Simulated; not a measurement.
# K2Nd2Se4, r2SCAN +U: a self-consistent calculation at fixed positions

Program: an electronic-structure code (development build), plane waves with its own PAW datasets. The cell is a slab in vacuum. It was generated, and needn't be a real material.

## Input

Lengths are in Å, energies in eV and positions fractional. Keys for the starting density, mixing and convergence are left out.

```yaml
crystal:
  lattice:
    - [7.777992, 0.0, 0.0]
    - [-1.05704, 4.000699, 0.0]
    - [0.0, 0.0, 17.294265]
  atoms:
    - { symbol: K, position: [0.039491, 0.571036, 0.204012] }
    - { symbol: K, position: [0.189005, 0.061662, 0.397809] }
    - { symbol: Nd, position: [0.503, 0.377758, 0.084734], spin: 3.0 }
    - { symbol: Nd, position: [0.571867, 0.801263, 0.289528], spin: 3.0 }
    - { symbol: Se, position: [0.740378, 0.925716, 0.128725] }
    - { symbol: Se, position: [0.820889, 0.404452, 0.363793] }
    - { symbol: Se, position: [0.304293, 0.730488, 0.031872] }
    - { symbol: Se, position: [0.374803, 0.271541, 0.218526] }
kpoints:
  mp_grid: { grid: [3, 5, 1], shift: [0.0, 0.5, 0.0] }
magnetization:
  spin_polarized: true
scf:
  occupations: { method: fermi_dirac }
hamiltonian:
  pseudopotentials: { kind: paw }
  xc: r2scan
  hubbard:
    projectors: all-electron-ortho-atomic
    sites: [{ species: Nd, l: f, u_eff: 2.91 }]
basis:
  ecutwfc: 500
```

## Result

- Free energy: -39698.2449 eV per cell, -4962.2806 eV per atom (its zero depends on the PAW datasets)
- Energy extrapolated to zero smearing: -39698.2009 eV per cell
- Valence electrons: 110
- k-points at the start of the run: 8
- Spin: collinear
- Total spin moment of the cell: about 6.2 μB

Electrons near each atom are the smooth valence density's integral over a sphere (radii in Å: K 1.40, Nd 1.40, Se 1.40). The spheres may overlap, only waves up to 11 Å⁻¹ are summed, and the values aren't ionic charges. The spin moments are the program's own, from other spheres that don't overlap.

| Atom | Electrons | Spin moment, μB |
|---|---|---|
| K 1 | 7.85 | 0.00 |
| K 2 | 7.80 | 0.02 |
| Nd 3 | 11.73 | 2.96 |
| Nd 4 | 11.46 | 3.05 |
| Se 5 | 15.15 | -0.04 |
| Se 6 | 15.00 | -0.05 |
| Se 7 | 15.14 | -0.03 |
| Se 8 | 15.36 | -0.03 |

Long-wave Fourier components of the smooth valence density, as its integral over the cell times exp(-iG·r), in electrons:

| h k l | d, Å | Re | Im |
|---|---|---|---|
| 0 0 1 | 17.294 | 23.2 | -75.7 |
| 0 0 2 | 8.647 | -12.3 | -13.6 |
| 1 0 0 | 7.520 | -22.1 | 0.21 |
| 1 0 1 | 6.896 | -12.5 | 3.50 |
| 1 0 -1 | 6.896 | -26.3 | -24.9 |
| 0 0 3 | 5.765 | 9.08 | -18.5 |
| 1 0 2 | 5.674 | -2.09 | 6.51 |
| 1 0 -2 | 5.674 | 6.69 | -26.5 |
| 1 0 3 | 4.575 | 6.30 | -6.26 |
| 1 0 -3 | 4.575 | -11.1 | -0.50 |
| 0 0 4 | 4.324 | -10.2 | -8.67 |
| 0 1 0 | 4.001 | -5.87 | 1.07 |
| 1 -1 0 | 3.978 | -1.82 | 0.17 |
| 0 1 1 | 3.898 | -4.32 | 18.4 |

This state isn't known to be the ground state. An open f shell has many self-consistent states, and a run often ends in a higher one.
